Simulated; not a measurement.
# Ce4Se3O4, LDA +U: a self-consistent calculation at fixed positions

Program: an electronic-structure code (development build), plane waves with its own PAW datasets. The cell is strained, with displaced atoms. It was generated, and needn't be a real material.

## Input

Lengths are in Å, energies in eV and positions fractional. Keys for the starting density, mixing and convergence are left out.

```yaml
crystal:
  lattice:
    - [-8.582762, 0.082124, -0.07194]
    - [0.039049, -3.994008, 0.02501]
    - [0.035266, 1.956945, 6.454193]
  symmetry: { detect: false, time_reversal: true }
  atoms:
    - { symbol: Ce, position: [0.005178, 0.017461, 0.006296], spin: 1.0 }
    - { symbol: Ce, position: [0.483001, 0.023652, 0.025672], spin: 1.0 }
    - { symbol: Ce, position: [0.745019, 0.670978, 0.387506], spin: 1.0 }
    - { symbol: Ce, position: [0.238612, 0.715568, 0.361383], spin: 1.0 }
    - { symbol: Se, position: [0.642069, 0.380762, 0.724136] }
    - { symbol: Se, position: [0.338871, 0.335115, 0.727467] }
    - { symbol: Se, position: [0.992498, 0.292106, 0.62114] }
    - { symbol: O, position: [0.783061, 0.04061, 0.188314] }
    - { symbol: O, position: [0.239829, 0.121749, 0.190535] }
    - { symbol: O, position: [0.030065, 0.599357, 0.197687] }
    - { symbol: O, position: [0.500633, 0.627468, 0.227716] }
kpoints:
  mp_grid: { grid: [2, 5, 3], shift: [0.0, 0.5, 0.5] }
magnetization:
  spin_polarized: true
scf:
  occupations: { method: cold, width: 0.083 }
  lower_state_search: standard
hamiltonian:
  pseudopotentials: { kind: paw }
  xc: lda
  hubbard:
    projectors: all-electron-ortho-atomic
    sites: [{ species: Ce, l: f, u_eff: 6.06 }]
basis:
  ecutwfc: 420
```

## Result

- Free energy: -43975.6682 eV per cell, -3997.7880 eV per atom (its zero depends on the PAW datasets)
- Energy extrapolated to zero smearing: -43975.6682 eV per cell
- Valence electrons: 120
- k-points at the start of the run: 16
- Spin: collinear
- Total spin moment of the cell: about 4.0 μB

Electrons near each atom are the smooth valence density's integral over a sphere (radii in Å: Ce 1.40, Se 1.40, O 0.95). The spheres may overlap, only waves up to 11 Å⁻¹ are summed, and the values aren't ionic charges. The spin moments are the program's own, from other spheres that don't overlap.

| Atom | Electrons | Spin moment, μB |
|---|---|---|
| Ce 1 | 9.40 | 0.91 |
| Ce 2 | 9.35 | 0.93 |
| Ce 3 | 9.32 | 0.92 |
| Ce 4 | 9.60 | 0.88 |
| Se 5 | 15.02 | -0.01 |
| Se 6 | 15.02 | -0.01 |
| Se 7 | 15.02 | -0.01 |
| O 8 | 5.65 | -0.01 |
| O 9 | 5.74 | -0.01 |
| O 10 | 5.74 | -0.01 |
| O 11 | 5.67 | -0.01 |

Long-wave Fourier components of the smooth valence density, as its integral over the cell times exp(-iG·r), in electrons:

| h k l | d, Å | Re | Im |
|---|---|---|---|
| 1 0 0 | 8.581 | -0.36 | -2.97 |
| 0 0 1 | 6.466 | -2.65 | 1.90 |
| 1 0 -1 | 5.206 | -4.48 | 3.70 |
| 1 0 1 | 5.123 | -7.85 | -9.57 |
| 2 0 0 | 4.290 | 4.60 | -0.73 |
| 0 1 0 | 3.829 | -9.51 | -19.1 |
| 0 1 -1 | 3.802 | -15.6 | 17.7 |
| 2 0 -1 | 3.603 | 12.3 | -6.21 |
| 2 0 1 | 3.548 | 9.80 | 8.34 |
| 1 -1 0 | 3.527 | 9.39 | -0.46 |
| 1 -1 1 | 3.494 | 7.35 | 2.39 |
| 1 1 0 | 3.466 | 3.32 | -3.93 |
| 1 1 -1 | 3.459 | 0.85 | 3.91 |
| 0 0 2 | 3.233 | -26.3 | -20.8 |

This state isn't known to be the ground state. An open f shell has many self-consistent states, and a run often ends in a higher one.
